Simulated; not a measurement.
# Pb4O4H2I2, PBE: a self-consistent calculation at fixed positions

Program: an electronic-structure code (development build), plane waves with its own PAW datasets. The cell is strained, with displaced atoms. It was generated, and needn't be a real material.

## Input

Lengths are in Å, energies in eV and positions fractional. Keys for the starting density, mixing and convergence are left out.

```yaml
crystal:
  lattice:
    - [-0.020078, 4.085675, 0.076434]
    - [7.281365, -2.07643, -0.144412]
    - [3.722155, -0.183858, -8.653651]
  atoms:
    - { symbol: Pb, position: [0.653305, 0.299763, 0.45775] }
    - { symbol: Pb, position: [0.339527, 0.693075, 0.546044] }
    - { symbol: Pb, position: [0.674964, 0.332044, 0.860037] }
    - { symbol: Pb, position: [0.340134, 0.673533, 0.142976] }
    - { symbol: O, position: [0.748838, 0.493115, 0.612091] }
    - { symbol: O, position: [0.256844, 0.50087, 0.385178] }
    - { symbol: O, position: [0.748509, 0.471495, 0.172881] }
    - { symbol: O, position: [0.261861, 0.520227, 0.826615] }
    - { symbol: H, position: [0.689175, 0.374059, 0.119609] }
    - { symbol: H, position: [0.312395, 0.616197, 0.889862] }
    - { symbol: I, position: [0.493598, 0.983374, 0.762826] }
    - { symbol: I, position: [0.498822, 0.017688, 0.233233] }
kpoints:
  mp_grid: { grid: [5, 3, 2], shift: [0.5, 0.0, 0.5] }
magnetization:
  spin_polarized: false
scf:
  occupations: { method: fermi_dirac }
  lower_state_search: "off"
hamiltonian:
  pseudopotentials: { kind: paw }
  xc: pbe
basis:
  ecutwfc: 420
```

## Result

- Free energy: -64951.6589 eV per cell, -5412.6382 eV per atom (its zero depends on the PAW datasets)
- Energy extrapolated to zero smearing: -64951.6586 eV per cell
- Valence electrons: 116
- k-points at the start of the run: 15
- Spin: not polarised

Electrons near each atom are the smooth valence density's integral over a sphere (radii in Å: Pb 1.40, O 0.95, H 0.66, I 1.40). The spheres may overlap, only waves up to 11 Å⁻¹ are summed, and the values aren't ionic charges.

| Atom | Electrons |
|---|---|
| Pb 1 | 11.96 |
| Pb 2 | 11.94 |
| Pb 3 | 12.03 |
| Pb 4 | 12.05 |
| O 5 | 5.63 |
| O 6 | 5.64 |
| O 7 | 5.77 |
| O 8 | 5.73 |
| H 9 | 0.94 |
| H 10 | 0.81 |
| I 11 | 15.21 |
| I 12 | 15.21 |

Long-wave Fourier components of the smooth valence density, as its integral over the cell times exp(-iG·r), in electrons:

| h k l | d, Å | Re | Im |
|---|---|---|---|
| 0 0 1 | 8.594 | -7.57 | 0.05 |
| 0 1 1 | 6.755 | 10.4 | -0.15 |
| 0 1 0 | 6.638 | -13.2 | -0.63 |
| 0 1 2 | 4.554 | -0.78 | -1.16 |
| 0 1 -1 | 4.447 | 1.46 | 0.44 |
| 0 0 2 | 4.297 | -16.8 | -0.97 |
| 1 0 0 | 3.910 | -45.5 | -0.33 |
| 1 -1 0 | 3.896 | -47.3 | -0.29 |
| 1 -1 -1 | 3.777 | -1.40 | 0.33 |
| 1 0 1 | 3.677 | -3.19 | 0.86 |
| 0 2 1 | 3.635 | -3.99 | 1.34 |
| 1 0 -1 | 3.451 | 5.54 | 0.02 |
| 0 2 2 | 3.377 | -50.7 | -0.22 |
| 1 -1 1 | 3.357 | 3.83 | -0.06 |

This state isn't known to be the ground state.
